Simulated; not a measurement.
# Yb2Cs2Se6Zn2, PBE: a self-consistent calculation at fixed positions

Program: an electronic-structure code (development build), plane waves with its own PAW datasets. The cell is disordered. It was generated, and needn't be a real material.

## Input

Lengths are in Å, energies in eV and positions fractional. Keys for the starting density, mixing and convergence are left out.

```yaml
crystal:
  lattice:
    - [7.642182, -0.973693, -0.295545]
    - [-0.162959, 7.046393, 1.225677]
    - [0.818874, 1.275208, 7.548664]
  atoms:
    - { symbol: Yb, position: [0.803102, 0.734923, 0.114416] }
    - { symbol: Yb, position: [0.748996, 0.265451, 0.696208] }
    - { symbol: Cs, position: [0.243754, 0.415389, 0.413464] }
    - { symbol: Cs, position: [0.162407, 0.217164, 0.976295] }
    - { symbol: Se, position: [0.623319, 0.342429, 0.056005] }
    - { symbol: Se, position: [0.184322, 0.882802, 0.418761] }
    - { symbol: Se, position: [0.868302, 0.994879, 0.373149] }
    - { symbol: Se, position: [0.521873, 0.64883, 0.746455] }
    - { symbol: Se, position: [0.37325, 0.97708, 0.72081] }
    - { symbol: Se, position: [0.434871, 0.861886, 0.078364] }
    - { symbol: Zn, position: [0.995026, 0.916538, 0.708846] }
    - { symbol: Zn, position: [0.529826, 0.037556, 0.381225] }
kpoints:
  mp_grid: { grid: [3, 3, 3], shift: [0.0, 0.0, 0.5] }
magnetization:
  spin_polarized: false
scf:
  occupations: { method: fermi_dirac }
  lower_state_search: "off"
hamiltonian:
  pseudopotentials: { kind: paw }
  xc: pbe
basis:
  ecutwfc: 420
```

## Result

- Free energy: -78388.7530 eV per cell, -6532.3961 eV per atom (its zero depends on the PAW datasets)
- Energy extrapolated to zero smearing: -78388.6274 eV per cell
- Valence electrons: 186
- k-points at the start of the run: 14
- Spin: not polarised

Electrons near each atom are the smooth valence density's integral over a sphere (radii in Å: Yb 1.40, Cs 1.40, Se 1.40, Zn 1.40). The spheres may overlap, only waves up to 11 Å⁻¹ are summed, and the values aren't ionic charges.

| Atom | Electrons |
|---|---|
| Yb 1 | 21.92 |
| Yb 2 | 21.91 |
| Cs 3 | 6.69 |
| Cs 4 | 6.70 |
| Se 5 | 14.86 |
| Se 6 | 14.93 |
| Se 7 | 14.93 |
| Se 8 | 14.76 |
| Se 9 | 14.89 |
| Se 10 | 14.89 |
| Zn 11 | 11.03 |
| Zn 12 | 11.03 |

Long-wave Fourier components of the smooth valence density, as its integral over the cell times exp(-iG·r), in electrons:

| h k l | d, Å | Re | Im |
|---|---|---|---|
| 1 0 0 | 7.577 | -22.3 | 25.1 |
| 0 0 1 | 7.232 | 0.03 | 6.24 |
| 0 1 0 | 6.647 | 44.4 | 15.9 |
| 0 1 1 | 6.020 | -7.17 | 1.39 |
| 1 0 1 | 5.527 | -15.7 | 6.00 |
| 1 -1 0 | 5.510 | -5.25 | -18.0 |
| 1 0 -1 | 4.978 | -18.8 | 26.6 |
| 1 -1 -1 | 4.896 | 13.8 | 6.92 |
| 1 1 0 | 4.605 | 22.0 | -14.6 |
| 1 1 1 | 4.549 | 2.61 | 13.7 |
| 0 1 -1 | 4.229 | -41.1 | 15.7 |
| 1 -1 1 | 4.003 | 13.2 | -20.9 |
| 2 0 0 | 3.788 | -10.5 | 13.0 |
| 0 1 2 | 3.758 | 2.63 | 16.3 |

This state isn't known to be the ground state.
